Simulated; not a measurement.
# K2NaF6Mo, PBE: a self-consistent calculation at fixed positions

Program: an electronic-structure code (development build), plane waves with its own PAW datasets. The cell is strained, with displaced atoms. It was generated, and needn't be a real material.

## Input

Lengths are in Å, energies in eV and positions fractional. Keys for the starting density, mixing and convergence are left out.

```yaml
crystal:
  lattice:
    - [0.01593, 4.308376, 4.303359]
    - [4.291406, 0.017606, 4.301683]
    - [4.300773, 4.316067, 0.008239]
  atoms:
    - { symbol: K, position: [0.279751, 0.256873, 0.220172] }
    - { symbol: K, position: [0.749189, 0.741548, 0.757316] }
    - { symbol: Na, position: [0.529311, 0.465367, 0.504796] }
    - { symbol: F, position: [0.762734, 0.242518, 0.239835] }
    - { symbol: F, position: [0.272151, 0.798788, 0.201327] }
    - { symbol: F, position: [0.19339, 0.772241, 0.763175] }
    - { symbol: F, position: [0.743264, 0.241555, 0.760607] }
    - { symbol: F, position: [0.226509, 0.265194, 0.76383] }
    - { symbol: F, position: [0.754328, 0.786596, 0.212267] }
    - { symbol: Mo, position: [0.02379, 0.9902, 0.021095] }
kpoints:
  mp_grid: { grid: [4, 4, 4], shift: [0.5, 0.0, 0.0] }
magnetization:
  spin_polarized: false
scf:
  occupations: { method: fermi_dirac }
  lower_state_search: "off"
hamiltonian:
  pseudopotentials: { kind: paw }
  xc: pbe
basis:
  ecutwfc: 420
```

## Result

- Free energy: -14375.6721 eV per cell, -1437.5672 eV per atom (its zero depends on the PAW datasets)
- Energy extrapolated to zero smearing: -14375.4741 eV per cell
- Valence electrons: 83
- k-points at the start of the run: 32
- Spin: not polarised

Electrons near each atom are the smooth valence density's integral over a sphere (radii in Å: K 1.40, Na 1.40, F 0.96, Mo 1.40). The spheres may overlap, only waves up to 11 Å⁻¹ are summed, and the values aren't ionic charges.

| Atom | Electrons |
|---|---|
| K 1 | 7.81 |
| K 2 | 7.81 |
| Na 3 | 8.63 |
| F 4 | 6.73 |
| F 5 | 6.77 |
| F 6 | 6.69 |
| F 7 | 6.69 |
| F 8 | 6.71 |
| F 9 | 6.71 |
| Mo 10 | 12.95 |

Long-wave Fourier components of the smooth valence density, as the integral over the cell of the density times exp(-iG·r), in electrons:

| h k l | d, Å | Re | Im |
|---|---|---|---|
| 1 1 1 | 4.977 | 1.25 | -2.24 |
| 0 0 1 | 4.965 | 9.96 | -0.50 |
| 1 0 0 | 4.953 | 4.44 | 0.55 |
| 0 1 0 | 4.950 | 6.87 | -1.58 |
| 1 0 1 | 4.303 | 16.4 | -1.73 |
| 1 1 0 | 4.298 | 16.8 | 0.81 |
| 0 1 1 | 4.288 | 17.2 | -0.79 |
| 1 1 2 | 3.046 | 13.0 | -3.34 |
| 2 1 1 | 3.045 | 12.5 | -2.05 |
| 1 2 1 | 3.038 | 13.0 | -0.09 |
| 0 1 -1 | 3.038 | 14.6 | 7.18 |
| 1 0 -1 | 3.034 | 13.4 | -5.95 |
| 1 -1 0 | 3.029 | 13.3 | -5.61 |
| 2 1 2 | 2.600 | -3.21 | -2.47 |

This state isn't known to be the ground state.
